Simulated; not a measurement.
# Ni4Tl2O4, r2SCAN: a self-consistent calculation at fixed positions

Program: an electronic-structure code (development build), plane waves with its own PAW datasets. The cell is a known structure type with other elements put in, at an estimated volume. It was generated, and needn't be a real material.

## Input

Lengths are in Å, energies in eV and positions fractional. Keys for the starting density, mixing and convergence are left out.

```yaml
crystal:
  lattice:
    - [4.00862047, 4.04123562, 0.0]
    - [4.00862047, -4.04123562, 0.0]
    - [3.9712275, 0.0, -4.31549397]
  atoms:
    - { symbol: Ni, position: [0.0, 0.0, 0.0] }
    - { symbol: Ni, position: [0.0, 0.0, 0.5] }
    - { symbol: Tl, position: [0.3725, 0.6275, 0.75] }
    - { symbol: Tl, position: [0.6275, 0.3725, 0.25] }
    - { symbol: O, position: [0.3541, 0.9875, 0.7899] }
    - { symbol: O, position: [0.0125, 0.6459, 0.7101] }
    - { symbol: O, position: [0.6459, 0.0125, 0.2101] }
    - { symbol: O, position: [0.9875, 0.3541, 0.2899] }
    - { symbol: Ni, position: [0.5, 0.0, 0.0] }
    - { symbol: Ni, position: [0.0, 0.5, 0.5] }
kpoints:
  mp_grid: { grid: [4, 4, 4], shift: [0.5, 0.5, 0.0] }
magnetization:
  spin_polarized: false
scf:
  occupations: { method: fermi_dirac, width: 0.0233 }
  lower_state_search: "off"
hamiltonian:
  pseudopotentials: { kind: paw }
  xc: r2scan
basis:
  ecutwfc: 500
```

## Result

- Free energy: -48566.4319 eV per cell, -4856.6432 eV per atom (its zero depends on the PAW datasets)
- Energy extrapolated to zero smearing: -48566.4284 eV per cell
- Valence electrons: 122
- k-points at the start of the run: 22
- Spin: not polarised

Electrons near each atom are the smooth valence density's integral over a sphere (radii in Å: Ni 1.38, Tl 1.40, O 0.95). The spheres may overlap, only waves up to 11 Å⁻¹ are summed, and the values aren't ionic charges.

| Atom | Electrons |
|---|---|
| Ni 1 | 17.95 |
| Ni 2 | 17.95 |
| Tl 3 | 11.31 |
| Tl 4 | 11.31 |
| O 5 | 5.76 |
| O 6 | 5.76 |
| O 7 | 5.76 |
| O 8 | 5.76 |
| Ni 9 | 17.98 |
| Ni 10 | 17.98 |

Long-wave Fourier components of the smooth valence density, as its integral over the cell times exp(-iG·r), in electrons:

| h k l | d, Å | Re | Im |
|---|---|---|---|
| 0 1 0 | 4.765 | 22.2 | 0.00 |
| 1 0 0 | 4.765 | 22.2 | 0.00 |
| 0 1 1 | 4.738 | 12.9 | 0.00 |
| 1 0 1 | 4.738 | -12.9 | 0.00 |
| 1 -1 0 | 4.041 | -14.0 | 0.00 |
| 1 -1 1 | 2.950 | -0.93 | 0.00 |
| 1 -1 -1 | 2.950 | 0.93 | 0.00 |
| 1 1 0 | 2.950 | 4.05 | 0.00 |
| 1 1 2 | 2.924 | 1.79 | 0.00 |
| 0 2 1 | 2.846 | 22.4 | 0.00 |
| 2 0 1 | 2.846 | -22.4 | 0.00 |
| 0 1 -1 | 2.574 | 43.0 | 0.00 |
| 1 0 -1 | 2.574 | -43.0 | 0.00 |
| 0 1 2 | 2.561 | 33.0 | 0.00 |

This state isn't known to be the ground state.
